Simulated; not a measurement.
# O8Te2Se2, r2SCAN: a self-consistent calculation at fixed positions

Program: an electronic-structure code (development build), plane waves with its own PAW datasets. The cell is disordered. It was generated, and needn't be a real material.

## Input

Lengths are in Å, energies in eV and positions fractional. Keys for the starting density, mixing and convergence are left out.

```yaml
crystal:
  lattice:
    - [5.302321, 1.014387, 3.472807]
    - [-1.169763, 5.756666, -0.884568]
    - [-0.891408, 0.058769, 5.789172]
  atoms:
    - { symbol: O, position: [0.541543, 0.043942, 0.076666] }
    - { symbol: Te, position: [0.388236, 0.336195, 0.532703] }
    - { symbol: O, position: [0.806563, 0.772778, 0.874594] }
    - { symbol: O, position: [0.046902, 0.4281, 0.999701] }
    - { symbol: O, position: [0.728423, 0.640518, 0.554435] }
    - { symbol: O, position: [0.80196, 0.1061, 0.240443] }
    - { symbol: Se, position: [0.470664, 0.471785, 0.01103] }
    - { symbol: Te, position: [0.193179, 0.817833, 0.44476] }
    - { symbol: O, position: [0.950607, 0.774405, 0.151659] }
    - { symbol: O, position: [0.28624, 0.744844, 0.843292] }
    - { symbol: O, position: [0.55971, 0.949237, 0.579697] }
    - { symbol: Se, position: [0.870843, 0.2262, 0.644818] }
kpoints:
  mp_grid: { grid: [3, 3, 4], shift: [0.5, 0.0, 0.5] }
magnetization:
  spin_polarized: false
scf:
  occupations: { method: fermi_dirac, width: 0.0729 }
  lower_state_search: "off"
hamiltonian:
  pseudopotentials: { kind: paw }
  xc: r2scan
basis:
  ecutwfc: 500
```

## Result

- Free energy: -29454.8417 eV per cell, -2454.5701 eV per atom (its zero depends on the PAW datasets)
- Energy extrapolated to zero smearing: -29454.7453 eV per cell
- Valence electrons: 112
- k-points at the start of the run: 18
- Spin: not polarised

Electrons near each atom are the smooth valence density's integral over a sphere (radii in Å: O 0.95, Te 1.40, Se 1.40). The spheres may overlap, only waves up to 11 Å⁻¹ are summed, and the values aren't ionic charges.

| Atom | Electrons |
|---|---|
| O 1 | 5.21 |
| Te 2 | 13.62 |
| O 3 | 5.17 |
| O 4 | 5.20 |
| O 5 | 5.21 |
| O 6 | 5.15 |
| Se 7 | 14.44 |
| Te 8 | 13.55 |
| O 9 | 5.11 |
| O 10 | 5.22 |
| O 11 | 5.20 |
| Se 12 | 14.41 |

Long-wave Fourier components of the smooth valence density, as the integral over the cell of the density times exp(-iG·r), in electrons:

| h k l | d, Å | Re | Im |
|---|---|---|---|
| 0 1 0 | 5.899 | -5.23 | -0.62 |
| 1 0 0 | 5.846 | -7.87 | 0.60 |
| 0 0 1 | 5.325 | -8.71 | 8.59 |
| 1 0 1 | 5.095 | -9.57 | 4.48 |
| 1 -1 0 | 4.261 | -0.17 | 2.72 |
| 0 1 -1 | 4.115 | -18.1 | 11.4 |
| 1 -1 1 | 4.104 | -2.36 | 5.00 |
| 1 1 0 | 4.051 | 17.5 | 15.0 |
| 0 1 1 | 3.808 | -6.61 | 0.08 |
| 1 1 1 | 3.648 | 6.12 | 6.36 |
| 1 0 -1 | 3.323 | 0.25 | 4.24 |
| 2 0 1 | 3.158 | 10.9 | -7.19 |
| 0 2 0 | 2.949 | -12.7 | 13.0 |
| 2 0 0 | 2.923 | 3.28 | 18.5 |

This state isn't known to be the ground state.
